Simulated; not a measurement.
# BaMg2Li2Si2, PBE: a self-consistent calculation at fixed positions

Program: an electronic-structure code (development build), plane waves with its own PAW datasets. The cell is strained, with displaced atoms. It was generated, and needn't be a real material.

## Input

Lengths are in Å, energies in eV and positions fractional. Keys for the starting density, mixing and convergence are left out.

```yaml
crystal:
  lattice:
    - [2.241236, 4.041119, 0.06094]
    - [-2.344676, 4.10084, -0.042348]
    - [-2.114268, 1.407212, 8.795813]
  atoms:
    - { symbol: Ba, position: [0.014646, 0.984134, 0.00562] }
    - { symbol: Mg, position: [0.860257, 0.260612, 0.600333] }
    - { symbol: Mg, position: [0.137609, 0.728513, 0.412846] }
    - { symbol: Li, position: [0.430688, 0.128381, 0.286909] }
    - { symbol: Li, position: [0.576839, 0.850659, 0.708564] }
    - { symbol: Si, position: [0.770664, 0.474823, 0.280231] }
    - { symbol: Si, position: [0.24978, 0.527921, 0.72578] }
kpoints:
  mp_grid: { grid: [5, 5, 2], shift: [0.5, 0.0, 0.5] }
magnetization:
  spin_polarized: false
scf:
  occupations: { method: fermi_dirac }
  lower_state_search: "off"
hamiltonian:
  pseudopotentials: { kind: paw }
  xc: pbe
basis:
  ecutwfc: 420
```

## Result

- Free energy: -11480.3118 eV per cell, -1640.0445 eV per atom (its zero depends on the PAW datasets)
- Energy extrapolated to zero smearing: -11480.2988 eV per cell
- Valence electrons: 44
- k-points at the start of the run: 25
- Spin: not polarised

Electrons near each atom are the smooth valence density's integral over a sphere (radii in Å: Ba 1.40, Mg 1.40, Li 1.40, Si 1.40). The spheres may overlap, only waves up to 11 Å⁻¹ are summed, and the values aren't ionic charges.

| Atom | Electrons |
|---|---|
| Ba 1 | 7.35 |
| Mg 2 | 8.93 |
| Mg 3 | 8.91 |
| Li 4 | 2.75 |
| Li 5 | 2.75 |
| Si 6 | 3.14 |
| Si 7 | 3.16 |

Long-wave Fourier components of the smooth valence density, as its integral over the cell times exp(-iG·r), in electrons:

| h k l | d, Å | Re | Im |
|---|---|---|---|
| 0 0 1 | 8.838 | -9.69 | 0.35 |
| 0 0 2 | 4.419 | 3.39 | -0.87 |
| 1 1 0 | 4.019 | 12.8 | 0.28 |
| 0 1 1 | 3.970 | 11.4 | -0.06 |
| 1 0 0 | 3.930 | 11.7 | -0.34 |
| 0 1 0 | 3.902 | 2.15 | 0.68 |
| 1 1 1 | 3.897 | 0.77 | 0.39 |
| 1 0 -1 | 3.743 | 2.12 | -0.28 |
| 1 1 -1 | 3.460 | -7.92 | -1.23 |
| 1 0 1 | 3.456 | -7.90 | -0.29 |
| 0 1 2 | 3.393 | -7.88 | 0.60 |
| 0 1 -1 | 3.271 | 0.21 | 0.15 |
| 1 1 2 | 3.237 | 1.08 | 0.09 |
| 1 0 -2 | 3.106 | -0.13 | -0.80 |

This state isn't known to be the ground state.
